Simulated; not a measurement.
# Ni4Sr2Sb4, PBE: a self-consistent calculation at fixed positions

Program: an electronic-structure code (development build), plane waves with its own PAW datasets. The cell is strained, with displaced atoms. It was generated, and needn't be a real material.

## Input

Lengths are in Å, energies in eV and positions fractional. Keys for the starting density, mixing and convergence are left out.

```yaml
crystal:
  lattice:
    - [-2.067476, 2.093334, 5.068558]
    - [4.273008, 0.019837, 0.04893]
    - [2.10715, 6.55488, -5.165907]
  atoms:
    - { symbol: Ni, position: [0.03404, 0.22005, 0.617246] }
    - { symbol: Ni, position: [0.640543, 0.234942, 0.113844] }
    - { symbol: Ni, position: [0.304695, 0.645496, 0.867986] }
    - { symbol: Ni, position: [0.926461, 0.779232, 0.392347] }
    - { symbol: Sr, position: [0.998167, 0.978132, 0.038861] }
    - { symbol: Sr, position: [0.561919, 0.028437, 0.478489] }
    - { symbol: Sb, position: [0.046603, 0.438758, 0.306343] }
    - { symbol: Sb, position: [0.47763, 0.3229, 0.726515] }
    - { symbol: Sb, position: [0.399616, 0.61239, 0.191628] }
    - { symbol: Sb, position: [0.964129, 0.671114, 0.69373] }
kpoints:
  mp_grid: { grid: [4, 5, 3], shift: [0.5, 0.0, 0.5] }
magnetization:
  spin_polarized: false
scf:
  occupations: { method: fermi_dirac, width: 0.0498 }
  lower_state_search: "off"
hamiltonian:
  pseudopotentials: { kind: paw }
  xc: pbe
basis:
  ecutwfc: 420
```

## Result

- Free energy: -56383.3891 eV per cell, -5638.3389 eV per atom (its zero depends on the PAW datasets)
- Energy extrapolated to zero smearing: -56383.3661 eV per cell
- Valence electrons: 152
- k-points at the start of the run: 30
- Spin: not polarised

Electrons near each atom are the smooth valence density's integral over a sphere (radii in Å: Ni 1.38, Sr 1.40, Sb 1.40). The spheres may overlap, only waves up to 11 Å⁻¹ are summed, and the values aren't ionic charges.

| Atom | Electrons |
|---|---|
| Ni 1 | 18.29 |
| Ni 2 | 17.59 |
| Ni 3 | 17.98 |
| Ni 4 | 18.02 |
| Sr 5 | 8.23 |
| Sr 6 | 8.33 |
| Sb 7 | 13.79 |
| Sb 8 | 13.29 |
| Sb 9 | 13.51 |
| Sb 10 | 13.89 |

Long-wave Fourier components of the smooth valence density, as the integral over the cell of the density times exp(-iG·r), in electrons:

| h k l | d, Å | Re | Im |
|---|---|---|---|
| 0 0 1 | 8.031 | -8.33 | -0.34 |
| 1 0 0 | 5.296 | 16.9 | -5.80 |
| 1 0 -1 | 5.115 | -46.5 | -9.58 |
| 0 0 2 | 4.015 | -18.0 | -11.9 |
| 0 1 0 | 3.975 | -18.2 | -0.57 |
| 1 0 1 | 3.950 | -14.1 | -6.75 |
| 1 -1 -1 | 3.910 | -13.4 | -2.99 |
| 0 1 1 | 3.786 | -2.58 | -2.44 |
| 1 0 -2 | 3.732 | -9.96 | 5.42 |
| 1 -1 0 | 3.730 | -8.23 | 4.50 |
| 0 1 -1 | 3.374 | -10.1 | 2.16 |
| 1 -1 -2 | 3.334 | 4.09 | 3.44 |
| 0 1 2 | 3.053 | -12.9 | -9.26 |
| 1 -1 1 | 3.024 | -12.0 | 12.2 |

This state isn't known to be the ground state. Spin polarisation was switched off, and a magnetic state may lie much lower.
